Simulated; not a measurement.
# LiP2H4O4, PBE: a self-consistent calculation at fixed positions

Program: an electronic-structure code (development build), plane waves with its own PAW datasets. The cell is a crystal's, with a point defect. It was generated, and needn't be a real material.

## Input

Lengths are in Å, energies in eV and positions fractional. Keys for the starting density, mixing and convergence are left out.

```yaml
crystal:
  lattice:
    - [-0.006611, 5.287051, 0.015708]
    - [4.645766, -2.649348, 0.000461]
    - [2.023515, -0.020931, -6.165918]
  atoms:
    - { symbol: Li, position: [0.757875, 0.999301, 0.00226] }
    - { symbol: P, position: [0.813976, 0.621762, 0.727855] }
    - { symbol: P, position: [0.194612, 0.383082, 0.269606] }
    - { symbol: H, position: [0.66594, 0.692686, 0.578688] }
    - { symbol: H, position: [0.971066, 0.30806, 0.417885] }
    - { symbol: H, position: [0.338564, 0.305899, 0.419573] }
    - { symbol: H, position: [0.026023, 0.689184, 0.58051] }
    - { symbol: O, position: [0.917829, 0.830548, 0.859217] }
    - { symbol: O, position: [0.082787, 0.163419, 0.142679] }
    - { symbol: O, position: [0.64599, 0.290993, 0.843477] }
    - { symbol: O, position: [0.347954, 0.705104, 0.156634] }
kpoints:
  mp_grid: { grid: [4, 4, 3], shift: [0.5, 0.0, 0.0] }
magnetization:
  spin_polarized: false
scf:
  occupations: { method: fermi_dirac }
  lower_state_search: "off"
hamiltonian:
  pseudopotentials: { kind: paw }
  xc: pbe
basis:
  ecutwfc: 420
```

## Result

- Free energy: -4049.4314 eV per cell, -368.1301 eV per atom (its zero depends on the PAW datasets)
- Energy extrapolated to zero smearing: -4049.3351 eV per cell
- Valence electrons: 41
- k-points at the start of the run: 24
- Spin: not polarised

Electrons near each atom are the smooth valence density's integral over a sphere (radii in Å: Li 1.40, P 1.39, H 0.66, O 0.95). The spheres may overlap, only waves up to 11 Å⁻¹ are summed, and the values aren't ionic charges.

| Atom | Electrons |
|---|---|
| Li 1 | 3.70 |
| P 2 | 8.35 |
| P 3 | 8.43 |
| H 4 | 0.82 |
| H 5 | 0.81 |
| H 6 | 0.82 |
| H 7 | 0.84 |
| O 8 | 5.87 |
| O 9 | 5.84 |
| O 10 | 5.85 |
| O 11 | 5.90 |

Long-wave Fourier components of the smooth valence density, as its integral over the cell times exp(-iG·r), in electrons:

| h k l | d, Å | Re | Im |
|---|---|---|---|
| 0 0 1 | 6.170 | 12.0 | -0.10 |
| 1 -1 0 | 4.537 | 5.71 | 1.88 |
| 1 0 0 | 4.535 | 6.05 | 2.00 |
| 0 1 0 | 4.414 | -0.48 | 0.14 |
| 0 1 1 | 4.271 | 1.81 | 0.03 |
| 1 -1 -1 | 3.981 | -14.8 | 2.09 |
| 1 0 1 | 3.957 | -14.7 | 1.93 |
| 1 0 -1 | 3.411 | 15.9 | 1.89 |
| 1 -1 1 | 3.398 | 15.6 | 1.75 |
| 0 1 -1 | 3.156 | 7.28 | 0.09 |
| 0 0 2 | 3.085 | -5.44 | -0.07 |
| 0 1 2 | 3.003 | 6.83 | 0.04 |
| 1 -1 -2 | 2.772 | -8.81 | 1.75 |
| 1 0 2 | 2.756 | -8.88 | 1.79 |

This state isn't known to be the ground state.
